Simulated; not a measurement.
# Si7Pt4Lu, PBE: a self-consistent calculation at fixed positions

Program: an electronic-structure code (development build), plane waves with its own PAW datasets. The system is an isolated atom, molecule or cluster in a periodic box.

## Input

Lengths are in Å, energies in eV and positions fractional. Keys for the starting density, mixing and convergence are left out.

```yaml
crystal:
  lattice:
    - [12.784103, 0.0, 0.0]
    - [0.0, 14.257408, 0.0]
    - [0.0, 0.0, 12.12636]
  atoms:
    - { symbol: Si, position: [0.56032075, 0.497714238, 0.480680585] }
    - { symbol: Pt, position: [0.559409355, 0.334221817, 0.513254088] }
    - { symbol: Pt, position: [0.518584178, 0.485248253, 0.675085755] }
    - { symbol: Pt, position: [0.399788761, 0.582984363, 0.511189207] }
    - { symbol: Si, position: [0.357065439, 0.572504139, 0.701648758] }
    - { symbol: Pt, position: [0.439555387, 0.437408961, 0.351699666] }
    - { symbol: Si, position: [0.278699129, 0.513761535, 0.379283037] }
    - { symbol: Si, position: [0.520707105, 0.316262495, 0.706184012] }
    - { symbol: Si, position: [0.721300871, 0.249899456, 0.489990334] }
    - { symbol: Si, position: [0.396299461, 0.750100544, 0.47429697] }
    - { symbol: Si, position: [0.446253679, 0.266655608, 0.386953665] }
    - { symbol: Lu, position: [0.681938695, 0.393951081, 0.293815988] }
kpoints:
  mp_grid: { grid: [1, 1, 1], shift: [0.0, 0.0, 0.0] }
magnetization:
  spin_polarized: true
scf:
  occupations: { method: fermi_dirac }
hamiltonian:
  pseudopotentials: { kind: paw }
  xc: pbe
basis:
  ecutwfc: 420
```

## Result

- Free energy: -69263.7615 eV per cell, -5771.9801 eV per atom (its zero depends on the PAW datasets)
- Energy extrapolated to zero smearing: -69263.5783 eV per cell
- Valence electrons: 125
- k-points at the start of the run: 1
- Spin: collinear, with every site's spin moment under 0.01 μB

Electrons near each atom are the smooth valence density's integral over a sphere (radii in Å: Si 1.40, Pt 1.40, Lu 1.40). The spheres may overlap, only waves up to 11 Å⁻¹ are summed, and the values aren't ionic charges.

| Atom | Electrons |
|---|---|
| Si 1 | 3.72 |
| Pt 2 | 17.25 |
| Pt 3 | 16.98 |
| Pt 4 | 17.13 |
| Si 5 | 3.07 |
| Pt 6 | 17.07 |
| Si 7 | 3.11 |
| Si 8 | 3.04 |
| Si 9 | 2.87 |
| Si 10 | 2.76 |
| Si 11 | 3.14 |
| Lu 12 | 22.61 |

Long-wave Fourier components of the smooth valence density, as its integral over the cell times exp(-iG·r), in electrons:

| h k l | d, Å | Re | Im |
|---|---|---|---|
| 0 1 0 | 14.257 | -89.8 | -35.1 |
| 1 0 0 | 12.784 | -91.3 | 8.94 |
| 0 0 1 | 12.126 | -78.2 | -18.0 |
| 1 1 0 | 9.518 | 94.5 | 21.2 |
| 1 -1 0 | 9.518 | 39.3 | -26.7 |
| 0 1 1 | 9.237 | 35.6 | 30.0 |
| 0 1 -1 | 9.237 | 70.3 | 5.58 |
| 1 0 1 | 8.798 | 72.6 | 4.89 |
| 1 0 -1 | 8.798 | 47.0 | -0.88 |
| 1 1 1 | 7.487 | -60.5 | -27.2 |
| 1 1 -1 | 7.487 | -57.2 | -9.74 |
| 1 -1 1 | 7.487 | -42.1 | 15.6 |
| 1 -1 -1 | 7.487 | -6.84 | 0.77 |
| 0 2 0 | 7.129 | 30.0 | 36.6 |

This state isn't known to be the ground state.
